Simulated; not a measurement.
# Sr2Sn2H2Ga2LuBi2O4Br, r2SCAN: a self-consistent calculation at fixed positions

Program: an electronic-structure code (development build), plane waves with its own PAW datasets. The cell is a stack of two films. It was generated, and needn't be a real material.

## Input

Lengths are in Å, energies in eV and positions fractional. Keys for the starting density, mixing and convergence are left out.

```yaml
crystal:
  lattice:
    - [4.616307, -0.007336, -0.057091]
    - [0.006761, -4.357779, 0.0499]
    - [-0.216164, -0.205017, 17.487027]
  atoms:
    - { symbol: Sr, position: [0.696614, 0.798715, 0.047678] }
    - { symbol: Sr, position: [0.696524, 0.300632, 0.330372] }
    - { symbol: Sn, position: [0.129641, 0.313932, 0.145414] }
    - { symbol: Sn, position: [0.139433, 0.805873, 0.424743] }
    - { symbol: H, position: [0.634182, 0.80887, 0.239742] }
    - { symbol: H, position: [0.611275, 0.309434, 0.514723] }
    - { symbol: Ga, position: [0.297704, 0.812369, 0.235472] }
    - { symbol: Ga, position: [0.299521, 0.291402, 0.515763] }
    - { symbol: Lu, position: [0.450133, 0.962467, 0.913145] }
    - { symbol: Bi, position: [0.952047, 0.485299, 0.794596] }
    - { symbol: Bi, position: [0.953553, 0.499873, 0.608938] }
    - { symbol: O, position: [0.45856, 0.483765, 0.847527] }
    - { symbol: O, position: [0.94295, 0.974242, 0.850502] }
    - { symbol: O, position: [0.457289, 0.48962, 0.971259] }
    - { symbol: O, position: [0.924527, 0.975754, 0.974907] }
    - { symbol: Br, position: [0.429033, 0.980282, 0.699297] }
kpoints:
  mp_grid: { grid: [4, 4, 1], shift: [0.5, 0.5, 0.0] }
magnetization:
  spin_polarized: false
scf:
  occupations: { method: methfessel_paxton, width: 0.0888 }
  lower_state_search: "off"
hamiltonian:
  pseudopotentials: { kind: paw }
  xc: r2scan
basis:
  ecutwfc: 500
```

## Result

- Free energy: -71431.4553 eV per cell, -4464.4660 eV per atom (its zero depends on the PAW datasets)
- Energy extrapolated to zero smearing: -71431.4536 eV per cell
- Valence electrons: 162
- k-points at the start of the run: 8
- Spin: not polarised

Electrons near each atom are the smooth valence density's integral over a sphere (radii in Å: Sr 1.40, Sn 1.40, H 0.66, Ga 1.40, Lu 1.40, Bi 1.40, O 0.95, Br 1.40). The spheres may overlap, only waves up to 11 Å⁻¹ are summed, and the values aren't ionic charges.

| Atom | Electrons |
|---|---|
| Sr 1 | 8.87 |
| Sr 2 | 7.97 |
| Sn 3 | 12.15 |
| Sn 4 | 12.21 |
| H 5 | 0.69 |
| H 6 | 0.73 |
| Ga 7 | 12.13 |
| Ga 8 | 12.37 |
| Lu 9 | 22.71 |
| Bi 10 | 12.49 |
| Bi 11 | 12.76 |
| O 12 | 5.54 |
| O 13 | 5.55 |
| O 14 | 5.59 |
| O 15 | 5.73 |
| Br 16 | 6.04 |

Long-wave Fourier components of the smooth valence density, as its integral over the cell times exp(-iG·r), in electrons:

| h k l | d, Å | Re | Im |
|---|---|---|---|
| 0 0 1 | 17.480 | 18.6 | 13.4 |
| 0 0 2 | 8.740 | 11.3 | 21.4 |
| 0 0 3 | 5.827 | -16.4 | 24.0 |
| 1 0 0 | 4.615 | -1.51 | -23.5 |
| 1 0 -1 | 4.490 | -8.37 | 10.7 |
| 1 0 1 | 4.435 | -31.5 | 8.30 |
| 0 0 4 | 4.370 | -6.72 | 10.5 |
| 0 1 0 | 4.357 | 3.88 | 5.18 |
| 0 1 1 | 4.251 | 23.8 | 6.19 |
| 0 1 -1 | 4.205 | 18.2 | 14.6 |
| 1 0 -2 | 4.124 | -9.36 | 16.8 |
| 1 0 2 | 4.040 | -11.5 | -22.9 |
| 0 1 2 | 3.936 | -2.03 | 20.2 |
| 0 1 -2 | 3.864 | 22.3 | -24.6 |

This state isn't known to be the ground state.
